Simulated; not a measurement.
# Os3Hg, PBEsol with spin-orbit coupling: a self-consistent calculation at fixed positions

Program: an electronic-structure code (development build), plane waves with its own PAW datasets. The cell is a known structure type with other elements put in, at an estimated volume. It was generated, and needn't be a real material.

## Input

Lengths are in Å, energies in eV and positions fractional. Keys for the starting density, mixing and convergence are left out.

```yaml
crystal:
  lattice:
    - [4.1677174, 0.0, 0.0]
    - [0.0, 4.1677174, 0.0]
    - [0.0, 0.0, 4.1677174]
  atoms:
    - { symbol: Os, position: [0.0, 0.5, 0.5], spin: 2, spin_axis: [1.0, 0.0, 0.0] }
    - { symbol: Os, position: [0.5, 0.0, 0.5], spin: 2, spin_axis: [1.0, 0.0, 0.0] }
    - { symbol: Os, position: [0.5, 0.5, 0.0], spin: 2, spin_axis: [1.0, 0.0, 0.0] }
    - { symbol: Hg, position: [0.0, 0.0, 0.0] }
kpoints:
  mp_grid: { grid: [4, 4, 4], shift: [0.5, 0.5, 0.5] }
magnetization:
  noncollinear: true
  spin_orbit: true
scf:
  occupations: { method: gaussian, width: 0.053 }
hamiltonian:
  pseudopotentials: { kind: paw_fr }
  xc: pbesol
basis:
  ecutwfc: 420
```

## Result

- Free energy: -47541.9181 eV per cell, -11885.4795 eV per atom (its zero depends on the PAW datasets)
- Energy extrapolated to zero smearing: -47541.9157 eV per cell
- Valence electrons: 68
- k-points at the start of the run: 6
- Spin: spinor wavefunctions
- Total spin moment of the cell: about (0.9, 0.0, 0.0) μB

Electrons near each atom are the smooth valence density's integral over a sphere (radii in Å: Os 1.40, Hg 1.40). The spheres may overlap, only waves up to 11 Å⁻¹ are summed, and the values aren't ionic charges. The spin moments are the program's own, under a smooth weight round each atom that overlaps its neighbours', so an atom can show some of a neighbour's spin and they needn't add up to the total.

| Atom | Electrons | Spin moment (x, y, z), μB |
|---|---|---|
| Os 1 | 14.49 | 0.20, 0.00, 0.00 |
| Os 2 | 14.49 | 0.23, 0.00, 0.00 |
| Os 3 | 14.49 | 0.23, 0.00, 0.00 |
| Hg 4 | 18.74 | 0.02, 0.00, 0.00 |

Long-wave Fourier components of the smooth valence density, as its integral over the cell times exp(-iG·r), in electrons:

| h k l | d, Å | Re | Im |
|---|---|---|---|
| 0 0 1 | 4.168 | 3.67 | 0.00 |
| 0 1 0 | 4.168 | 3.67 | 0.00 |
| 1 0 0 | 4.168 | 3.68 | 0.00 |
| 0 1 1 | 2.947 | 3.44 | 0.00 |
| 0 1 -1 | 2.947 | 3.44 | 0.00 |
| 1 0 1 | 2.947 | 3.44 | 0.00 |
| 1 0 -1 | 2.947 | 3.44 | 0.00 |
| 1 1 0 | 2.947 | 3.44 | 0.00 |
| 1 -1 0 | 2.947 | 3.44 | 0.00 |
| 1 1 1 | 2.406 | 30.5 | 0.00 |
| 1 1 -1 | 2.406 | 30.5 | 0.00 |
| 1 -1 1 | 2.406 | 30.5 | 0.00 |
| 1 -1 -1 | 2.406 | 30.5 | 0.00 |
| 0 0 2 | 2.084 | 24.6 | 0.00 |

This state isn't known to be the ground state.
